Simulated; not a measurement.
# IrF6Ba, r2SCAN: a self-consistent calculation at fixed positions

Program: an electronic-structure code (development build), plane waves with its own PAW datasets. The cell is strained, with displaced atoms. It was generated, and needn't be a real material.

## Input

Lengths are in Å, energies in eV and positions fractional. Keys for the starting density, mixing and convergence are left out.

```yaml
crystal:
  lattice:
    - [3.520241, 2.115597, 2.388888]
    - [-3.59609, 2.152243, 2.472208]
    - [-0.006188, -4.152574, 2.329171]
  atoms:
    - { symbol: Ir, position: [0.992303, 0.975306, 0.975262] }
    - { symbol: F, position: [0.218969, 0.310983, 0.9107] }
    - { symbol: F, position: [0.907967, 0.268817, 0.344719] }
    - { symbol: F, position: [0.31095, 0.900216, 0.22924] }
    - { symbol: F, position: [0.787255, 0.692464, 0.057809] }
    - { symbol: F, position: [0.096896, 0.7612, 0.730526] }
    - { symbol: F, position: [0.685661, 0.08493, 0.744594] }
    - { symbol: Ba, position: [0.463484, 0.485843, 0.500039] }
kpoints:
  mp_grid: { grid: [4, 4, 4], shift: [0.0, 0.5, 0.5] }
magnetization:
  spin_polarized: false
scf:
  occupations: { method: methfessel_paxton, width: 0.1253 }
  lower_state_search: "off"
hamiltonian:
  pseudopotentials: { kind: paw }
  xc: r2scan
basis:
  ecutwfc: 500
```

## Result

- Free energy: -22772.4568 eV per cell, -2846.5571 eV per atom (its zero depends on the PAW datasets)
- Energy extrapolated to zero smearing: -22772.4521 eV per cell
- Valence electrons: 69
- k-points at the start of the run: 32
- Spin: not polarised

Electrons near each atom are the smooth valence density's integral over a sphere (radii in Å: Ir 1.40, F 0.96, Ba 1.40). The spheres may overlap, only waves up to 11 Å⁻¹ are summed, and the values aren't ionic charges.

| Atom | Electrons |
|---|---|
| Ir 1 | 18.00 |
| F 2 | 6.78 |
| F 3 | 6.72 |
| F 4 | 6.80 |
| F 5 | 6.91 |
| F 6 | 7.07 |
| F 7 | 6.81 |
| Ba 8 | 7.35 |

Long-wave Fourier components of the smooth valence density, as its integral over the cell times exp(-iG·r), in electrons:

| h k l | d, Å | Re | Im |
|---|---|---|---|
| 0 1 0 | 4.787 | 12.6 | 1.88 |
| 1 0 0 | 4.670 | 15.5 | -0.99 |
| 0 0 1 | 4.657 | 14.4 | 4.13 |
| 0 1 -1 | 3.625 | 12.2 | 3.20 |
| 1 0 -1 | 3.595 | 14.0 | -2.68 |
| 1 -1 0 | 3.557 | 8.73 | -0.71 |
| 1 1 0 | 3.163 | 10.6 | 2.95 |
| 0 1 1 | 3.110 | 11.0 | 7.70 |
| 1 0 1 | 3.064 | 12.1 | 1.65 |
| 1 1 -1 | 2.913 | 14.7 | 1.20 |
| 1 -1 -1 | 2.837 | 16.3 | -6.56 |
| 1 -1 1 | 2.817 | 15.1 | -1.37 |
| 1 1 1 | 2.395 | -21.8 | 3.31 |
| 0 2 0 | 2.394 | -3.18 | 5.02 |

This state isn't known to be the ground state.
